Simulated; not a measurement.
# K5GeB2P4, a composed functional: a self-consistent calculation at fixed positions

Program: an electronic-structure code (development build), plane waves with its own PAW datasets. The cell is a crystal's, with a point defect. It was generated, and needn't be a real material.

## Input

Lengths are in Å, energies in eV and positions fractional. Keys for the starting density, mixing and convergence are left out.

```yaml
crystal:
  lattice:
    - [4.662111, 4.29874, -0.081642]
    - [4.661799, -4.298411, 0.006971]
    - [3.281757, 0.083957, -8.171779]
  atoms:
    - { symbol: K, position: [0.151952, 0.254229, 0.515103] }
    - { symbol: Ge, position: [0.743347, 0.846415, 0.979061] }
    - { symbol: K, position: [0.841529, 0.731958, 0.484478] }
    - { symbol: K, position: [0.269047, 0.156359, 0.01126] }
    - { symbol: B, position: [0.718831, 0.268657, 0.759953] }
    - { symbol: B, position: [0.279095, 0.722276, 0.250217] }
    - { symbol: K, position: [0.342088, 0.654828, 0.743493] }
    - { symbol: K, position: [0.6608, 0.335063, 0.252409] }
    - { symbol: P, position: [0.598118, 0.148331, 0.650801] }
    - { symbol: P, position: [0.860367, 0.410379, 0.850552] }
    - { symbol: P, position: [0.41271, 0.856882, 0.35247] }
    - { symbol: P, position: [0.147255, 0.597963, 0.146206] }
kpoints:
  mp_grid: { grid: [3, 3, 3], shift: [0.0, 0.5, 0.0] }
magnetization:
  spin_polarized: false
scf:
  occupations: { method: fermi_dirac }
  lower_state_search: "off"
hamiltonian:
  pseudopotentials: { kind: paw }
  xc: { exchange: r2scan, correlation: pbe }
basis:
  ecutwfc: 500
```

## Result

- Free energy: -15367.8248 eV per cell, -1280.6521 eV per atom (its zero depends on the PAW datasets)
- Energy extrapolated to zero smearing: -15367.7534 eV per cell
- Valence electrons: 85
- k-points at the start of the run: 14
- Spin: not polarised

Electrons near each atom are the smooth valence density's integral over a sphere (radii in Å: K 1.40, Ge 1.40, B 1.15, P 1.39). The spheres may overlap, only waves up to 11 Å⁻¹ are summed, and the values aren't ionic charges.

| Atom | Electrons |
|---|---|
| K 1 | 7.85 |
| Ge 2 | 12.32 |
| K 3 | 7.86 |
| K 4 | 7.86 |
| B 5 | 3.14 |
| B 6 | 3.06 |
| K 7 | 7.84 |
| K 8 | 7.84 |
| P 9 | 4.75 |
| P 10 | 4.65 |
| P 11 | 4.68 |
| P 12 | 4.70 |

Long-wave Fourier components of the smooth valence density, as its integral over the cell times exp(-iG·r), in electrons:

| h k l | d, Å | Re | Im |
|---|---|---|---|
| 0 0 1 | 8.144 | 4.82 | 1.23 |
| 0 1 0 | 6.112 | -0.37 | 3.87 |
| 1 0 0 | 6.065 | -3.80 | 5.31 |
| 1 0 1 | 5.693 | -4.40 | 4.98 |
| 0 1 1 | 5.624 | 6.13 | 4.13 |
| 1 1 1 | 4.603 | -4.93 | 3.20 |
| 0 1 -1 | 4.382 | 5.77 | 3.43 |
| 1 0 -1 | 4.316 | -1.86 | 4.56 |
| 1 1 0 | 4.312 | -10.5 | 2.83 |
| 1 -1 0 | 4.298 | 2.71 | 2.77 |
| 0 0 2 | 4.072 | 9.38 | 1.96 |
| 1 0 2 | 3.932 | 5.59 | 4.45 |
| 0 1 2 | 3.875 | 10.0 | 5.17 |
| 1 -1 1 | 3.834 | -5.13 | 3.71 |

This state isn't known to be the ground state.
